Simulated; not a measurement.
# C3B4Nd2, r2SCAN: a self-consistent calculation at fixed positions

Program: an electronic-structure code (development build), plane waves with its own PAW datasets. The cell is a crystal's, with a point defect. It was generated, and needn't be a real material.

## Input

Lengths are in Å, energies in eV and positions fractional. Keys for the starting density, mixing and convergence are left out.

```yaml
crystal:
  lattice:
    - [5.41745, 0.016043, -0.059348]
    - [0.016043, 5.426084, -0.002807]
    - [-0.04153, -0.001964, 3.756865]
  atoms:
    - { symbol: C, position: [0.16055, 0.659033, 0.526655] }
    - { symbol: C, position: [0.349081, 0.137762, 0.489362] }
    - { symbol: C, position: [0.66568, 0.851286, 0.490689] }
    - { symbol: B, position: [0.354561, 0.853536, 0.469164] }
    - { symbol: B, position: [0.13643, 0.354908, 0.502946] }
    - { symbol: B, position: [0.6288, 0.145182, 0.484955] }
    - { symbol: B, position: [0.872918, 0.646365, 0.501531] }
    - { symbol: Nd, position: [0.001608, 0.984477, 0.998527] }
    - { symbol: Nd, position: [0.483019, 0.517932, 0.97201] }
kpoints:
  mp_grid: { grid: [4, 4, 5], shift: [0.0, 0.0, 0.5] }
magnetization:
  spin_polarized: false
scf:
  occupations: { method: fermi_dirac }
  lower_state_search: standard
hamiltonian:
  pseudopotentials: { kind: paw }
  xc: r2scan
basis:
  ecutwfc: 500
```

## Result

- Free energy: -16066.9648 eV per cell, -1785.2183 eV per atom (its zero depends on the PAW datasets)
- Energy extrapolated to zero smearing: -16066.6522 eV per cell
- Valence electrons: 52
- k-points at the start of the run: 42
- Spin: not polarised

Electrons near each atom are the smooth valence density's integral over a sphere (radii in Å: C 1.06, B 1.15, Nd 1.40). The spheres may overlap, only waves up to 11 Å⁻¹ are summed, and the values aren't ionic charges.

| Atom | Electrons |
|---|---|
| C 1 | 4.33 |
| C 2 | 4.28 |
| C 3 | 4.17 |
| B 4 | 3.84 |
| B 5 | 3.07 |
| B 6 | 3.30 |
| B 7 | 3.32 |
| Nd 8 | 11.63 |
| Nd 9 | 11.62 |

Long-wave Fourier components of the smooth valence density, as its integral over the cell times exp(-iG·r), in electrons:

| h k l | d, Å | Re | Im |
|---|---|---|---|
| 0 1 0 | 5.426 | 2.45 | 5.28 |
| 1 0 0 | 5.416 | -1.73 | -4.20 |
| 1 1 0 | 3.845 | 9.52 | 3.62 |
| 1 -1 0 | 3.822 | 12.5 | 0.61 |
| 0 0 1 | 3.756 | 0.81 | 1.21 |
| 1 0 -1 | 3.119 | 1.10 | 1.75 |
| 0 1 -1 | 3.090 | -1.26 | 1.08 |
| 0 1 1 | 3.087 | -1.98 | -2.62 |
| 1 0 1 | 3.055 | 1.77 | 0.86 |
| 0 2 0 | 2.713 | 7.86 | -2.14 |
| 1 1 -1 | 2.709 | 16.8 | -2.93 |
| 2 0 0 | 2.708 | 7.85 | -0.63 |
| 1 -1 -1 | 2.699 | 13.9 | -0.09 |
| 1 1 1 | 2.665 | 15.5 | -0.24 |

This state isn't known to be the ground state.
